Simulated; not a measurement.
# Pt2CdSr2, a composed functional: a self-consistent calculation at fixed positions

Program: an electronic-structure code (development build), plane waves with its own PAW datasets. The cell matches entry 2241454 of the Crystallography Open Database, at 1.029 times its volume per atom.

## Input

Lengths are in Å, energies in eV and positions fractional. Keys for the starting density, mixing and convergence are left out.

```yaml
crystal:
  lattice:
    - [-2.30158183, 2.99590278, 4.63758945]
    - [2.30158183, -2.99590278, 4.63758945]
    - [2.30158183, 2.99590278, -4.63758945]
  atoms:
    - { symbol: Pt, position: [0.73034, 0.5, 0.23034] }
    - { symbol: Pt, position: [0.26966, 0.5, 0.76966] }
    - { symbol: Cd, position: [0.0, 0.0, 0.0] }
    - { symbol: Sr, position: [0.69995, 0.19995, 0.5] }
    - { symbol: Sr, position: [0.30005, 0.80005, 0.5] }
kpoints:
  mp_grid: { grid: [4, 5, 5], shift: [0.0, 0.0, 0.0] }
magnetization:
  spin_polarized: false
scf:
  occupations: { method: cold, width: 0.0294 }
  lower_state_search: "off"
hamiltonian:
  pseudopotentials: { kind: paw }
  xc:
    exchange: { pbe: { weight: 1.0, kappa: 0.87, mu: 0.2195 } }
    correlation: pbe
basis:
  ecutwfc: 420
```

## Result

- Free energy: -40399.8359 eV per cell, -8079.9672 eV per atom (its zero depends on the PAW datasets)
- Energy extrapolated to zero smearing: -40399.8357 eV per cell
- Valence electrons: 76
- k-points at the start of the run: 51
- Spin: not polarised

Electrons near each atom are the smooth valence density's integral over a sphere (radii in Å: Pt 1.40, Cd 1.40, Sr 1.40). The spheres may overlap, only waves up to 11 Å⁻¹ are summed, and the values aren't ionic charges.

| Atom | Electrons |
|---|---|
| Pt 1 | 16.91 |
| Pt 2 | 16.91 |
| Cd 3 | 18.82 |
| Sr 4 | 8.06 |
| Sr 5 | 8.06 |

Long-wave Fourier components of the smooth valence density, as its integral over the cell times exp(-iG·r), in electrons:

| h k l | d, Å | Re | Im |
|---|---|---|---|
| 0 1 -1 | 5.033 | 8.93 | 0.00 |
| 1 0 0 | 5.033 | 8.93 | 0.00 |
| 1 1 -1 | 4.638 | 34.8 | 0.00 |
| 0 1 0 | 4.123 | -7.62 | 0.00 |
| 1 0 -1 | 4.123 | -7.62 | 0.00 |
| 0 0 1 | 3.650 | 6.85 | 0.00 |
| 1 -1 0 | 3.650 | 6.84 | 0.00 |
| 1 -1 1 | 2.996 | 1.65 | 0.00 |
| 0 2 -1 | 2.868 | 22.7 | 0.00 |
| 1 1 0 | 2.868 | 22.7 | 0.00 |
| 1 1 -2 | 2.868 | 22.7 | 0.00 |
| 2 0 -1 | 2.868 | 22.7 | 0.00 |
| 1 2 -2 | 2.748 | 16.9 | 0.00 |
| 2 1 -1 | 2.748 | 16.9 | 0.00 |

This state isn't known to be the ground state.
